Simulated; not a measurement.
# Mg2CuW, PBE: a self-consistent calculation at fixed positions

Program: an electronic-structure code (development build), plane waves with its own PAW datasets. The cell is a known structure type with other elements put in, then strained and with its atoms displaced. It was generated, and needn't be a real material.

## Input

Lengths are in Å, energies in eV and positions fractional. Keys for the starting density, mixing and convergence are left out.

```yaml
crystal:
  lattice:
    - [-0.147571, 3.25548, 3.37948]
    - [3.333636, -0.123808, 3.355716]
    - [3.314138, 3.212218, -0.10431]
  atoms:
    - { symbol: Mg, position: [0.232465, 0.251064, 0.230169] }
    - { symbol: Mg, position: [0.749996, 0.737914, 0.75468] }
    - { symbol: Cu, position: [0.545424, 0.435856, 0.499676] }
    - { symbol: W, position: [0.005763, 0.977507, 0.007982] }
kpoints:
  mp_grid: { grid: [5, 5, 5], shift: [0.0, 0.0, 0.5] }
magnetization:
  spin_polarized: false
scf:
  occupations: { method: fermi_dirac }
  lower_state_search: "off"
hamiltonian:
  pseudopotentials: { kind: paw }
  xc: pbe
basis:
  ecutwfc: 420
```

## Result

- Free energy: -20854.1768 eV per cell, -5213.5442 eV per atom (its zero depends on the PAW datasets)
- Energy extrapolated to zero smearing: -20854.0925 eV per cell
- Valence electrons: 53
- k-points at the start of the run: 63
- Spin: not polarised

Electrons near each atom are the smooth valence density's integral over a sphere (radii in Å: Mg 1.40, Cu 1.40, W 1.40). The spheres may overlap, only waves up to 11 Å⁻¹ are summed, and the values aren't ionic charges.

| Atom | Electrons |
|---|---|
| Mg 1 | 9.07 |
| Mg 2 | 9.06 |
| Cu 3 | 18.24 |
| W 4 | 12.10 |

Long-wave Fourier components of the smooth valence density, as its integral over the cell times exp(-iG·r), in electrons:

| h k l | d, Å | Re | Im |
|---|---|---|---|
| 1 0 0 | 3.971 | -5.16 | 4.26 |
| 0 1 0 | 3.938 | -6.18 | -5.03 |
| 0 0 1 | 3.902 | -5.52 | -0.46 |
| 1 1 1 | 3.746 | -8.17 | -1.61 |
| 1 1 0 | 3.417 | 8.56 | 1.33 |
| 0 1 1 | 3.393 | 7.38 | 5.57 |
| 1 0 1 | 3.292 | 7.93 | -6.47 |
| 1 0 -1 | 2.455 | 31.0 | -3.54 |
| 1 -1 0 | 2.425 | 28.1 | -8.95 |
| 0 1 -1 | 2.401 | 29.8 | 5.90 |
| 1 2 1 | 2.362 | 28.5 | 9.53 |
| 2 1 1 | 2.341 | 29.9 | 0.38 |
| 1 1 2 | 2.305 | 29.5 | 3.80 |
| 1 -1 -1 | 2.088 | -5.00 | 6.94 |

This state isn't known to be the ground state.
